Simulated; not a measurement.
# Bi2O4Br2Sr2, r2SCAN: a self-consistent calculation at fixed positions

Program: an electronic-structure code (development build), plane waves with its own PAW datasets. The cell matches entry 1533333 of the Crystallography Open Database, at 1.046 times its volume per atom.

## Input

Lengths are in Å, energies in eV and positions fractional. Keys for the starting density, mixing and convergence are left out.

```yaml
crystal:
  lattice:
    - [5.855512, 0.0, 0.0]
    - [2.927756, -6.510039, 0.0]
    - [0.0, 0.0, -5.732059]
  atoms:
    - { symbol: Bi, position: [0.0796, 0.8408, 0.75] }
    - { symbol: Bi, position: [0.9204, 0.1592, 0.25] }
    - { symbol: O, position: [0.247, 0.0, 0.0] }
    - { symbol: O, position: [0.753, 0.0, 0.5] }
    - { symbol: O, position: [0.753, 0.0, 0.0] }
    - { symbol: O, position: [0.247, 0.0, 0.5] }
    - { symbol: Br, position: [0.7456, 0.5088, 0.75] }
    - { symbol: Br, position: [0.2544, 0.4912, 0.25] }
    - { symbol: Sr, position: [0.3943, 0.2114, 0.75] }
    - { symbol: Sr, position: [0.6057, 0.7886, 0.25] }
kpoints:
  mp_grid: { grid: [4, 3, 3], shift: [0.0, 0.0, 0.0] }
magnetization:
  spin_polarized: false
scf:
  occupations: { method: gaussian, width: 0.1458 }
  lower_state_search: "off"
hamiltonian:
  pseudopotentials: { kind: paw }
  xc: r2scan
basis:
  ecutwfc: 500
```

## Result

- Free energy: -39803.0348 eV per cell, -3980.3035 eV per atom (its zero depends on the PAW datasets)
- Energy extrapolated to zero smearing: -39803.0348 eV per cell
- Valence electrons: 88
- k-points at the start of the run: 14
- Spin: not polarised

Electrons near each atom are the smooth valence density's integral over a sphere (radii in Å: Bi 1.40, O 0.95, Br 1.40, Sr 1.40). The spheres may overlap, only waves up to 11 Å⁻¹ are summed, and the values aren't ionic charges.

| Atom | Electrons |
|---|---|
| Bi 1 | 12.65 |
| Bi 2 | 12.65 |
| O 3 | 5.66 |
| O 4 | 5.66 |
| O 5 | 5.66 |
| O 6 | 5.66 |
| Br 7 | 6.11 |
| Br 8 | 6.11 |
| Sr 9 | 8.05 |
| Sr 10 | 8.05 |

Long-wave Fourier components of the smooth valence density, as the integral over the cell of the density times exp(-iG·r), in electrons:

| h k l | d, Å | Re | Im |
|---|---|---|---|
| 0 1 0 | 6.510 | 28.9 | 0.00 |
| 1 0 0 | 5.340 | 8.95 | 0.00 |
| 1 1 0 | 5.340 | 8.95 | 0.00 |
| 0 1 1 | 4.302 | -5.56 | 0.00 |
| 0 1 -1 | 4.302 | 5.56 | 0.00 |
| 1 0 1 | 3.907 | 8.37 | 0.00 |
| 1 0 -1 | 3.907 | -8.37 | 0.00 |
| 1 1 1 | 3.907 | -8.37 | 0.00 |
| 1 1 -1 | 3.907 | 8.37 | 0.00 |
| 1 2 0 | 3.487 | 6.46 | 0.00 |
| 1 -1 0 | 3.487 | 6.46 | 0.00 |
| 0 2 0 | 3.255 | 9.50 | 0.00 |
| 1 2 1 | 2.979 | -29.7 | 0.00 |
| 1 2 -1 | 2.979 | 29.7 | 0.00 |

This state isn't known to be the ground state.
